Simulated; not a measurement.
# As2Mn6C2, a composed functional: a self-consistent calculation at fixed positions

Program: an electronic-structure code (development build), plane waves with its own PAW datasets. The cell is a known structure type with other elements put in, then strained and with its atoms displaced. It was generated, and needn't be a real material.

## Input

Lengths are in Å, energies in eV and positions fractional. Keys for the starting density, mixing and convergence are left out.

```yaml
crystal:
  lattice:
    - [0.044196, 5.572617, -0.118278]
    - [5.449524, 0.044196, -0.070577]
    - [2.79978, 2.897093, -4.295904]
  atoms:
    - { symbol: As, position: [0.763039, 0.223539, 0.484681] }
    - { symbol: As, position: [0.24995, 0.772493, 0.461106] }
    - { symbol: Mn, position: [0.687741, 0.217811, 0.003381] }
    - { symbol: Mn, position: [0.207342, 0.333215, 0.025758] }
    - { symbol: Mn, position: [0.263364, 0.809826, 0.966015] }
    - { symbol: Mn, position: [0.8175, 0.65162, 0.974933] }
    - { symbol: C, position: [0.015347, 0.989399, 0.00981] }
    - { symbol: C, position: [0.50487, 0.512503, 0.991555] }
    - { symbol: Mn, position: [0.289746, 0.176898, 0.515305] }
    - { symbol: Mn, position: [0.733624, 0.760791, 0.51614] }
kpoints:
  mp_grid: { grid: [4, 4, 4], shift: [0.0, 0.5, 0.0] }
magnetization:
  spin_polarized: false
scf:
  occupations: { method: fermi_dirac }
  lower_state_search: "off"
hamiltonian:
  pseudopotentials: { kind: paw }
  xc: { exchange: rpw86, correlation: pbe }
basis:
  ecutwfc: 420
```

## Result

- Free energy: -33819.8657 eV per cell, -3381.9866 eV per atom (its zero depends on the PAW datasets)
- Energy extrapolated to zero smearing: -33819.5907 eV per cell
- Valence electrons: 128
- k-points at the start of the run: 32
- Spin: not polarised

Electrons near each atom are the smooth valence density's integral over a sphere (radii in Å: As 1.40, Mn 1.40, C 1.06). The spheres may overlap, only waves up to 11 Å⁻¹ are summed, and the values aren't ionic charges.

| Atom | Electrons |
|---|---|
| As 1 | 14.24 |
| As 2 | 14.17 |
| Mn 3 | 14.94 |
| Mn 4 | 15.11 |
| Mn 5 | 15.48 |
| Mn 6 | 15.02 |
| C 7 | 4.09 |
| C 8 | 4.29 |
| Mn 9 | 14.78 |
| Mn 10 | 14.75 |

Long-wave Fourier components of the smooth valence density, as its integral over the cell times exp(-iG·r), in electrons:

| h k l | d, Å | Re | Im |
|---|---|---|---|
| 1 0 1 | 4.733 | 3.23 | -2.86 |
| 0 1 1 | 4.623 | -21.3 | -1.65 |
| 1 0 0 | 4.553 | -0.75 | -1.52 |
| 0 1 0 | 4.519 | 3.76 | 0.50 |
| 0 0 1 | 4.198 | 6.63 | 0.66 |
| 1 1 1 | 3.924 | 6.14 | 1.14 |
| 1 -1 0 | 3.865 | -4.89 | -12.4 |
| 1 1 2 | 2.937 | 4.54 | 13.0 |
| 1 -1 1 | 2.860 | 1.77 | 0.01 |
| 1 -1 -1 | 2.827 | -5.20 | -5.53 |
| 1 1 0 | 2.801 | 1.49 | -1.54 |
| 2 0 1 | 2.784 | 7.11 | -8.17 |
| 0 2 1 | 2.724 | 15.7 | 9.29 |
| 1 0 2 | 2.544 | 0.55 | 1.23 |

This state isn't known to be the ground state.
